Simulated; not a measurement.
# TiS6Zr, r2SCAN +U with spin-orbit coupling: a self-consistent calculation at fixed positions

Program: an electronic-structure code (development build), plane waves with its own PAW datasets. The cell is a known structure type with other elements put in, then strained and with its atoms displaced. It was generated, and needn't be a real material.

## Input

Lengths are in Å, energies in eV and positions fractional. Keys for the starting density, mixing and convergence are left out.

```yaml
crystal:
  lattice:
    - [0.006432, 4.876445, 4.888098]
    - [4.940937, -0.030942, 4.925473]
    - [4.931191, 4.904074, -0.021197]
  atoms:
    - { symbol: Ti, position: [0.496491, 0.498221, 0.499119], spin: 1, spin_axis: [0.00093, 0.70626, 0.70795] }
    - { symbol: S, position: [0.252324, 0.231568, 0.760512] }
    - { symbol: S, position: [0.767172, 0.762416, 0.234543] }
    - { symbol: S, position: [0.757359, 0.241103, 0.247] }
    - { symbol: S, position: [0.236816, 0.756362, 0.769508] }
    - { symbol: S, position: [0.254288, 0.746535, 0.251728] }
    - { symbol: S, position: [0.754733, 0.243225, 0.760153] }
    - { symbol: Zr, position: [0.999941, 0.002545, 0.992606] }
kpoints:
  mp_grid: { grid: [3, 3, 3], shift: [0.0, 0.5, 0.5] }
magnetization:
  noncollinear: true
  spin_orbit: true
scf:
  occupations: { method: fermi_dirac }
hamiltonian:
  pseudopotentials: { kind: paw_fr }
  xc: r2scan
  hubbard:
    projectors: all-electron-ortho-atomic
    sites: [{ species: Ti, l: d, u_eff: 6.93 }]
basis:
  ecutwfc: 500
```

## Result

- Free energy: -12124.6576 eV per cell, -1515.5822 eV per atom (its zero depends on the PAW datasets)
- Energy extrapolated to zero smearing: -12124.5608 eV per cell
- Valence electrons: 60
- k-points at the start of the run: 27
- Spin: spinor wavefunctions
- Total spin moment of the cell: about (0.0, -2.7, -2.7) μB

Electrons near each atom are the smooth valence density's integral over a sphere (radii in Å: Ti 1.40, S 1.32, Zr 1.40). The spheres may overlap, only waves up to 11 Å⁻¹ are summed, and the values aren't ionic charges. The spin moments are the program's own, under a smooth weight round each atom that overlaps its neighbours', so an atom can show some of a neighbour's spin and they needn't add up to the total.

| Atom | Electrons | Spin moment (x, y, z), μB |
|---|---|---|
| Ti 1 | 10.58 | 0.00, 0.65, 0.66 |
| S 2 | 5.24 | 0.00, -0.40, -0.40 |
| S 3 | 5.22 | 0.00, -0.42, -0.43 |
| S 4 | 5.18 | 0.00, -0.45, -0.45 |
| S 5 | 5.24 | 0.00, -0.42, -0.42 |
| S 6 | 5.21 | 0.00, -0.41, -0.41 |
| S 7 | 5.25 | 0.00, -0.38, -0.38 |
| Zr 8 | 10.50 | 0.00, 0.04, 0.04 |

Eigenvalues of the Hubbard occupation matrices (spin and orbital together):

- Ti 1 3d: 0.04 0.06 0.06 0.10 0.10 0.17 0.20 0.20 0.38 0.96

Long-wave Fourier components of the smooth valence density, as its integral over the cell times exp(-iG·r), in electrons:

| h k l | d, Å | Re | Im |
|---|---|---|---|
| 0 1 0 | 5.710 | 1.04 | -0.24 |
| 0 0 1 | 5.695 | 1.25 | 0.36 |
| 1 1 1 | 5.662 | 0.82 | -0.14 |
| 1 0 0 | 5.652 | 0.62 | -0.25 |
| 0 1 1 | 4.933 | 27.0 | 1.10 |
| 1 1 0 | 4.917 | 27.0 | 0.82 |
| 1 0 1 | 4.905 | 26.8 | 0.61 |
| 0 1 -1 | 3.494 | 8.41 | -0.50 |
| 1 2 1 | 3.488 | 8.38 | 0.72 |
| 1 -1 0 | 3.479 | 8.39 | 0.03 |
| 1 1 2 | 3.477 | 8.43 | 1.83 |
| 1 0 -1 | 3.477 | 8.39 | -0.10 |
| 2 1 1 | 3.452 | 8.34 | 1.67 |
| 0 2 1 | 2.979 | -1.55 | -0.06 |

This state isn't known to be the ground state.
